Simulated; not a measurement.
# Au2La2Sb4, PBE: a self-consistent calculation at fixed positions

Program: an electronic-structure code (development build), plane waves with its own PAW datasets. The cell is a known structure type with other elements put in, then strained and with its atoms displaced. It was generated, and needn't be a real material.

## Input

Lengths are in Å, energies in eV and positions fractional. Keys for the starting density, mixing and convergence are left out.

```yaml
crystal:
  lattice:
    - [4.496287, -0.083473, 0.064623]
    - [-0.083473, 4.326563, -0.043374]
    - [0.159918, -0.107335, 10.745484]
  atoms:
    - { symbol: Au, position: [0.756058, 0.257936, 0.997069] }
    - { symbol: Au, position: [0.250978, 0.749378, 0.999366] }
    - { symbol: La, position: [0.246239, 0.243246, 0.761955] }
    - { symbol: La, position: [0.751157, 0.747405, 0.233325] }
    - { symbol: Sb, position: [0.254934, 0.237669, 0.31985] }
    - { symbol: Sb, position: [0.749222, 0.737266, 0.679803] }
    - { symbol: Sb, position: [0.744271, 0.2423, 0.49953] }
    - { symbol: Sb, position: [0.242652, 0.743458, 0.499396] }
kpoints:
  mp_grid: { grid: [4, 4, 2], shift: [0.0, 0.0, 0.5] }
magnetization:
  spin_polarized: false
scf:
  occupations: { method: gaussian, width: 0.0359 }
  lower_state_search: "off"
hamiltonian:
  pseudopotentials: { kind: paw }
  xc: pbe
basis:
  ecutwfc: 420
```

## Result

- Free energy: -64738.0249 eV per cell, -8092.2531 eV per atom (its zero depends on the PAW datasets)
- Energy extrapolated to zero smearing: -64738.0207 eV per cell
- Valence electrons: 120
- k-points at the start of the run: 16
- Spin: not polarised

Electrons near each atom are the smooth valence density's integral over a sphere (radii in Å: Au 1.40, La 1.40, Sb 1.40). The spheres may overlap, only waves up to 11 Å⁻¹ are summed, and the values aren't ionic charges.

| Atom | Electrons |
|---|---|
| Au 1 | 17.69 |
| Au 2 | 17.69 |
| La 3 | 8.22 |
| La 4 | 8.21 |
| Sb 5 | 13.29 |
| Sb 6 | 13.29 |
| Sb 7 | 13.23 |
| Sb 8 | 13.23 |

Long-wave Fourier components of the smooth valence density, as its integral over the cell times exp(-iG·r), in electrons:

| h k l | d, Å | Re | Im |
|---|---|---|---|
| 0 0 1 | 10.741 | -2.30 | 0.33 |
| 0 0 2 | 5.370 | 26.2 | 0.41 |
| 1 0 0 | 4.492 | 0.38 | -0.01 |
| 0 1 0 | 4.324 | -0.57 | 0.01 |
| 1 0 1 | 4.188 | -7.50 | 0.52 |
| 1 0 -1 | 4.103 | 8.66 | -0.23 |
| 0 1 -1 | 4.038 | 6.79 | 1.40 |
| 0 1 1 | 3.985 | -8.50 | -1.05 |
| 0 0 3 | 3.580 | 23.7 | 0.64 |
| 1 0 2 | 3.495 | 17.3 | -0.09 |
| 0 1 -2 | 3.400 | -17.7 | -1.09 |
| 1 0 -2 | 3.398 | -15.7 | 0.22 |
| 0 1 2 | 3.337 | 16.0 | 1.29 |
| 1 -1 0 | 3.175 | -15.9 | -1.85 |

This state isn't known to be the ground state.
